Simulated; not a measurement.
# Ca4Zn2S4, r2SCAN: a self-consistent calculation at fixed positions

Program: an electronic-structure code (development build), plane waves with its own PAW datasets. The cell is a known structure type with other elements put in, then strained and with its atoms displaced. It was generated, and needn't be a real material.

## Input

Lengths are in Å, energies in eV and positions fractional. Keys for the starting density, mixing and convergence are left out.

```yaml
crystal:
  lattice:
    - [6.308366, 0.029803, -0.093979]
    - [3.127858, -5.584286, -0.048069]
    - [2.510232, 0.010202, -6.402418]
  atoms:
    - { symbol: Ca, position: [0.429387, 0.587219, 0.240733] }
    - { symbol: Ca, position: [0.973348, 0.593468, 0.773656] }
    - { symbol: Ca, position: [0.580864, 0.400659, 0.768031] }
    - { symbol: Ca, position: [0.020165, 0.409076, 0.246323] }
    - { symbol: Zn, position: [0.136332, 0.72444, 0.004834] }
    - { symbol: Zn, position: [0.868627, 0.257015, 0.997418] }
    - { symbol: S, position: [0.851741, 5.9e-05, 0.333716] }
    - { symbol: S, position: [0.156933, 0.993486, 0.677989] }
    - { symbol: S, position: [0.652921, 0.000624, 0.149752] }
    - { symbol: S, position: [0.339611, 0.006858, 0.849484] }
kpoints:
  mp_grid: { grid: [4, 3, 3], shift: [0.0, 0.0, 0.5] }
magnetization:
  spin_polarized: false
scf:
  occupations: { method: fermi_dirac }
  lower_state_search: "off"
hamiltonian:
  pseudopotentials: { kind: paw }
  xc: r2scan
basis:
  ecutwfc: 500
```

## Result

- Free energy: -17562.5724 eV per cell, -1756.2572 eV per atom (its zero depends on the PAW datasets)
- Energy extrapolated to zero smearing: -17562.4923 eV per cell
- Valence electrons: 88
- k-points at the start of the run: 19
- Spin: not polarised

Electrons near each atom are the smooth valence density's integral over a sphere (radii in Å: Ca 1.40, Zn 1.40, S 1.32). The spheres may overlap, only waves up to 11 Å⁻¹ are summed, and the values aren't ionic charges.

| Atom | Electrons |
|---|---|
| Ca 1 | 8.54 |
| Ca 2 | 8.56 |
| Ca 3 | 8.56 |
| Ca 4 | 8.54 |
| Zn 5 | 11.61 |
| Zn 6 | 11.67 |
| S 7 | 5.44 |
| S 8 | 5.59 |
| S 9 | 5.48 |
| S 10 | 5.61 |

Long-wave Fourier components of the smooth valence density, as its integral over the cell times exp(-iG·r), in electrons:

| h k l | d, Å | Re | Im |
|---|---|---|---|
| 0 0 1 | 6.364 | 25.9 | -0.10 |
| 0 1 0 | 5.599 | -10.4 | -0.58 |
| 1 0 0 | 5.196 | 15.7 | 0.30 |
| 1 1 0 | 5.158 | 15.5 | 0.49 |
| 1 0 1 | 4.918 | 11.4 | 0.04 |
| 1 1 1 | 4.887 | 13.1 | 0.72 |
| 0 1 1 | 4.205 | -2.81 | 0.53 |
| 0 1 -1 | 4.202 | -3.87 | -0.68 |
| 1 0 -1 | 3.490 | 7.27 | -0.08 |
| 1 1 -1 | 3.478 | 5.84 | 0.83 |
| 1 0 2 | 3.244 | 8.35 | 0.88 |
| 1 1 2 | 3.236 | 9.88 | 0.35 |
| 0 0 2 | 3.182 | -9.99 | 2.05 |
| 1 -1 0 | 3.158 | -17.3 | 0.10 |

This state isn't known to be the ground state.
